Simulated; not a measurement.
# TmIn3, a composed functional: a self-consistent calculation at fixed positions

Program: an electronic-structure code (development build), plane waves with its own PAW datasets. The cell is a known structure type with other elements put in, at an estimated volume. It was generated, and needn't be a real material.

## Input

Lengths are in Å, energies in eV and positions fractional. Keys for the starting density, mixing and convergence are left out.

```yaml
crystal:
  lattice:
    - [4.573709, 0.0, 0.0]
    - [0.0, 4.573709, 0.0]
    - [0.0, 0.0, 4.573709]
  atoms:
    - { symbol: Tm, position: [0.0, 0.0, 0.0] }
    - { symbol: In, position: [0.0, 0.5, 0.5] }
    - { symbol: In, position: [0.5, 0.0, 0.5] }
    - { symbol: In, position: [0.5, 0.5, 0.0] }
kpoints:
  mp_grid: { grid: [4, 4, 4], shift: [0.0, 0.0, 0.0] }
magnetization:
  spin_polarized: false
scf:
  occupations: { method: fermi_dirac }
  lower_state_search: "off"
hamiltonian:
  pseudopotentials: { kind: paw }
  xc: { exchange: rpw86, correlation: pbe }
basis:
  ecutwfc: 420
```

## Result

- Free energy: -29919.1184 eV per cell, -7479.7796 eV per atom (its zero depends on the PAW datasets)
- Energy extrapolated to zero smearing: -29918.9286 eV per cell
- Valence electrons: 62
- k-points at the start of the run: 10
- Spin: not polarised

Electrons near each atom are the smooth valence density's integral over a sphere (radii in Å: Tm 1.40, In 1.40). The spheres may overlap, only waves up to 11 Å⁻¹ are summed, and the values aren't ionic charges.

| Atom | Electrons |
|---|---|
| Tm 1 | 20.89 |
| In 2 | 11.53 |
| In 3 | 11.53 |
| In 4 | 11.53 |

Long-wave Fourier components of the smooth valence density, as its integral over the cell times exp(-iG·r), in electrons:

| h k l | d, Å | Re | Im |
|---|---|---|---|
| 0 0 1 | 4.574 | 9.04 | 0.00 |
| 0 1 0 | 4.574 | 9.04 | 0.00 |
| 1 0 0 | 4.574 | 9.04 | 0.00 |
| 0 1 1 | 3.234 | 8.30 | 0.00 |
| 0 1 -1 | 3.234 | 8.30 | 0.00 |
| 1 0 1 | 3.234 | 8.30 | 0.00 |
| 1 0 -1 | 3.234 | 8.30 | 0.00 |
| 1 1 0 | 3.234 | 8.30 | 0.00 |
| 1 -1 0 | 3.234 | 8.30 | 0.00 |
| 1 1 1 | 2.641 | 34.5 | 0.00 |
| 1 1 -1 | 2.641 | 34.5 | 0.00 |
| 1 -1 1 | 2.641 | 34.5 | 0.00 |
| 1 -1 -1 | 2.641 | 34.5 | 0.00 |
| 0 0 2 | 2.287 | 30.0 | 0.00 |

This state isn't known to be the ground state.
